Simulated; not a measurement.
# In5IrNd, a composed functional: a self-consistent calculation at fixed positions

Program: an electronic-structure code (development build), plane waves with its own PAW datasets. The cell is a known structure type with other elements put in, then strained and with its atoms displaced. It was generated, and needn't be a real material.

## Input

Lengths are in Å, energies in eV and positions fractional. Keys for the starting density, mixing and convergence are left out.

```yaml
crystal:
  lattice:
    - [4.784928, -0.067084, -0.006664]
    - [-0.067084, 4.800684, -0.029429]
    - [-0.010679, -0.047155, 7.53164]
  atoms:
    - { symbol: In, position: [0.514312, 0.517574, 0.005485] }
    - { symbol: Ir, position: [0.945367, 0.022569, 0.469723] }
    - { symbol: In, position: [0.466837, 0.989538, 0.319129] }
    - { symbol: In, position: [0.990017, 0.481476, 0.298452] }
    - { symbol: In, position: [0.498494, 0.950626, 0.677541] }
    - { symbol: In, position: [0.9786, 0.517912, 0.694255] }
    - { symbol: Nd, position: [0.973964, 0.029527, 0.991374] }
kpoints:
  mp_grid: { grid: [4, 4, 3], shift: [0.5, 0.0, 0.5] }
magnetization:
  spin_polarized: false
scf:
  occupations: { method: methfessel_paxton, width: 0.143 }
  lower_state_search: "off"
hamiltonian:
  pseudopotentials: { kind: paw }
  xc: { exchange: { pbe: 0.72, rpbe: 0.28 }, correlation: pbe }
basis:
  ecutwfc: 420
```

## Result

- Free energy: -47273.9006 eV per cell, -6753.4144 eV per atom (its zero depends on the PAW datasets)
- Energy extrapolated to zero smearing: -47273.8977 eV per cell
- Valence electrons: 96
- k-points at the start of the run: 24
- Spin: not polarised

Electrons near each atom are the smooth valence density's integral over a sphere (radii in Å: In 1.40, Ir 1.40, Nd 1.40). The spheres may overlap, only waves up to 11 Å⁻¹ are summed, and the values aren't ionic charges.

| Atom | Electrons |
|---|---|
| In 1 | 11.44 |
| Ir 2 | 16.02 |
| In 3 | 11.62 |
| In 4 | 11.56 |
| In 5 | 11.53 |
| In 6 | 11.46 |
| Nd 7 | 11.54 |

Long-wave Fourier components of the smooth valence density, as its integral over the cell times exp(-iG·r), in electrons:

| h k l | d, Å | Re | Im |
|---|---|---|---|
| 0 0 1 | 7.531 | -9.03 | -2.97 |
| 0 1 0 | 4.799 | 13.0 | 1.03 |
| 1 0 0 | 4.784 | 12.8 | 7.00 |
| 0 1 -1 | 4.070 | -10.6 | 1.54 |
| 1 0 -1 | 4.043 | -8.82 | 0.11 |
| 1 0 1 | 4.032 | -11.9 | -3.43 |
| 0 1 1 | 4.024 | -19.0 | -2.30 |
| 0 0 2 | 3.766 | 2.95 | 3.89 |
| 1 -1 0 | 3.436 | -7.52 | 7.72 |
| 1 1 0 | 3.341 | -6.00 | -6.07 |
| 1 -1 1 | 3.134 | 16.6 | -3.32 |
| 1 -1 -1 | 3.118 | 16.7 | -1.26 |
| 1 1 -1 | 3.067 | 16.1 | 0.35 |
| 1 1 1 | 3.042 | 14.9 | -2.90 |

This state isn't known to be the ground state.
